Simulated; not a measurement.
# S4Sb4I4, a composed functional: a self-consistent calculation at fixed positions

Program: an electronic-structure code (development build), plane waves with its own PAW datasets. The cell is strained, with displaced atoms. It was generated, and needn't be a real material.

## Input

Lengths are in Å, energies in eV and positions fractional. Keys for the starting density, mixing and convergence are left out.

```yaml
crystal:
  lattice:
    - [8.429425, -0.001269, -0.017506]
    - [-0.001509, 10.071275, 0.014722]
    - [-0.008424, 0.005959, 4.055755]
  atoms:
    - { symbol: S, position: [0.838826, 0.030316, 0.268576] }
    - { symbol: S, position: [0.18749, 0.943851, 0.773261] }
    - { symbol: S, position: [0.318121, 0.434647, 0.336838] }
    - { symbol: S, position: [0.645281, 0.523698, 0.817718] }
    - { symbol: Sb, position: [0.154644, 0.166408, 0.212534] }
    - { symbol: Sb, position: [0.875149, 0.861874, 0.78959] }
    - { symbol: Sb, position: [0.601306, 0.387852, 0.267113] }
    - { symbol: Sb, position: [0.348439, 0.628617, 0.701603] }
    - { symbol: I, position: [0.508955, 0.820529, 0.27429] }
    - { symbol: I, position: [0.505843, 0.131479, 0.781937] }
    - { symbol: I, position: [0.022011, 0.659106, 0.314116] }
    - { symbol: I, position: [0.966284, 0.314188, 0.79875] }
kpoints:
  mp_grid: { grid: [2, 2, 5], shift: [0.0, 0.0, 0.0] }
magnetization:
  spin_polarized: false
scf:
  occupations: { method: fermi_dirac }
  lower_state_search: "off"
hamiltonian:
  pseudopotentials: { kind: paw }
  xc: { exchange: r2scan, correlation: pbesol }
basis:
  ecutwfc: 500
```

## Result

- Free energy: -59820.7791 eV per cell, -4985.0649 eV per atom (its zero depends on the PAW datasets)
- Energy extrapolated to zero smearing: -59820.7788 eV per cell
- Valence electrons: 152
- k-points at the start of the run: 12
- Spin: not polarised

Electrons near each atom are the smooth valence density's integral over a sphere (radii in Å: S 1.32, Sb 1.40, I 1.40). The spheres may overlap, only waves up to 11 Å⁻¹ are summed, and the values aren't ionic charges.

| Atom | Electrons |
|---|---|
| S 1 | 5.22 |
| S 2 | 5.13 |
| S 3 | 5.41 |
| S 4 | 5.45 |
| Sb 5 | 12.72 |
| Sb 6 | 12.80 |
| Sb 7 | 13.05 |
| Sb 8 | 12.83 |
| I 9 | 15.07 |
| I 10 | 15.06 |
| I 11 | 15.12 |
| I 12 | 15.13 |

Long-wave Fourier components of the smooth valence density, as its integral over the cell times exp(-iG·r), in electrons:

| h k l | d, Å | Re | Im |
|---|---|---|---|
| 0 1 0 | 10.071 | -1.28 | 0.55 |
| 1 0 0 | 8.429 | -2.61 | -3.10 |
| 1 -1 0 | 6.465 | 1.05 | 3.46 |
| 1 1 0 | 6.463 | 2.48 | 1.80 |
| 0 2 0 | 5.036 | -16.7 | -1.22 |
| 1 -2 0 | 4.324 | 16.8 | 3.80 |
| 1 2 0 | 4.322 | -37.9 | 3.86 |
| 2 0 0 | 4.215 | 36.8 | -0.12 |
| 0 0 1 | 4.056 | -0.03 | 0.04 |
| 2 -1 0 | 3.888 | 18.8 | 2.40 |
| 2 1 0 | 3.888 | -19.0 | 3.75 |
| 0 1 1 | 3.766 | 13.5 | -4.85 |
| 0 1 -1 | 3.758 | 2.42 | -17.1 |
| 1 0 -1 | 3.661 | 7.79 | 1.92 |

This state isn't known to be the ground state.
